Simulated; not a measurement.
# O8Li2Fe2P2, r2SCAN: a self-consistent calculation at fixed positions

Program: an electronic-structure code (development build), plane waves with its own PAW datasets. The cell matches entry 7222395 of the Crystallography Open Database, at 1.033 times its volume per atom.

## Input

Lengths are in Å, energies in eV and positions fractional. Keys for the starting density, mixing and convergence are left out.

```yaml
crystal:
  lattice:
    - [2.791155, 4.172582, 0.0]
    - [2.791155, -4.172582, 0.0]
    - [0.0, 0.0, -6.224432]
  atoms:
    - { symbol: O, position: [0.695, 0.761, 0.75] }
    - { symbol: O, position: [0.305, 0.239, 0.25] }
    - { symbol: O, position: [0.761, 0.695, 0.25] }
    - { symbol: O, position: [0.239, 0.305, 0.75] }
    - { symbol: Li, position: [0.676, 0.324, 0.75] }
    - { symbol: Li, position: [0.324, 0.676, 0.25] }
    - { symbol: Fe, position: [0.0, 0.0, 0.0] }
    - { symbol: Fe, position: [0.0, 0.0, 0.5] }
    - { symbol: P, position: [0.3504, 0.6496, 0.75] }
    - { symbol: P, position: [0.6496, 0.3504, 0.25] }
    - { symbol: O, position: [0.247, 0.753, 0.957] }
    - { symbol: O, position: [0.753, 0.247, 0.457] }
    - { symbol: O, position: [0.753, 0.247, 0.043] }
    - { symbol: O, position: [0.247, 0.753, 0.543] }
kpoints:
  mp_grid: { grid: [4, 4, 3], shift: [0.0, 0.0, 0.0] }
magnetization:
  spin_polarized: false
scf:
  occupations: { method: fermi_dirac }
  lower_state_search: "off"
hamiltonian:
  pseudopotentials: { kind: paw }
  xc: r2scan
basis:
  ecutwfc: 500
```

## Result

- Free energy: -15455.2273 eV per cell, -1103.9448 eV per atom (its zero depends on the PAW datasets)
- Energy extrapolated to zero smearing: -15455.2264 eV per cell
- Valence electrons: 96
- k-points at the start of the run: 14
- Spin: not polarised

Electrons near each atom are the smooth valence density's integral over a sphere (radii in Å: O 0.95, Li 1.40, Fe 1.40, P 1.39). The spheres may overlap, only waves up to 11 Å⁻¹ are summed, and the values aren't ionic charges.

| Atom | Electrons |
|---|---|
| O 1 | 5.85 |
| O 2 | 5.85 |
| O 3 | 5.85 |
| O 4 | 5.85 |
| Li 5 | 3.30 |
| Li 6 | 3.30 |
| Fe 7 | 15.37 |
| Fe 8 | 15.37 |
| P 9 | 9.01 |
| P 10 | 9.01 |
| O 11 | 5.91 |
| O 12 | 5.91 |
| O 13 | 5.91 |
| O 14 | 5.91 |

Long-wave Fourier components of the smooth valence density, as its integral over the cell times exp(-iG·r), in electrons:

| h k l | d, Å | Re | Im |
|---|---|---|---|
| 0 1 0 | 4.640 | 19.1 | 0.00 |
| 1 0 0 | 4.640 | 19.1 | 0.00 |
| 1 -1 0 | 4.173 | 20.0 | 0.00 |
| 0 1 1 | 3.720 | -5.84 | 0.00 |
| 0 1 -1 | 3.720 | 5.84 | 0.00 |
| 1 0 1 | 3.720 | 5.84 | 0.00 |
| 1 0 -1 | 3.720 | -5.84 | 0.00 |
| 1 -1 1 | 3.466 | -8.11 | 0.00 |
| 1 -1 -1 | 3.466 | 8.11 | 0.00 |
| 0 0 2 | 3.112 | 13.8 | 0.00 |
| 1 1 0 | 2.791 | 28.5 | 0.00 |
| 0 1 2 | 2.585 | 26.0 | 0.00 |
| 0 1 -2 | 2.585 | 26.0 | 0.00 |
| 1 0 2 | 2.585 | 26.0 | 0.00 |

This state isn't known to be the ground state.
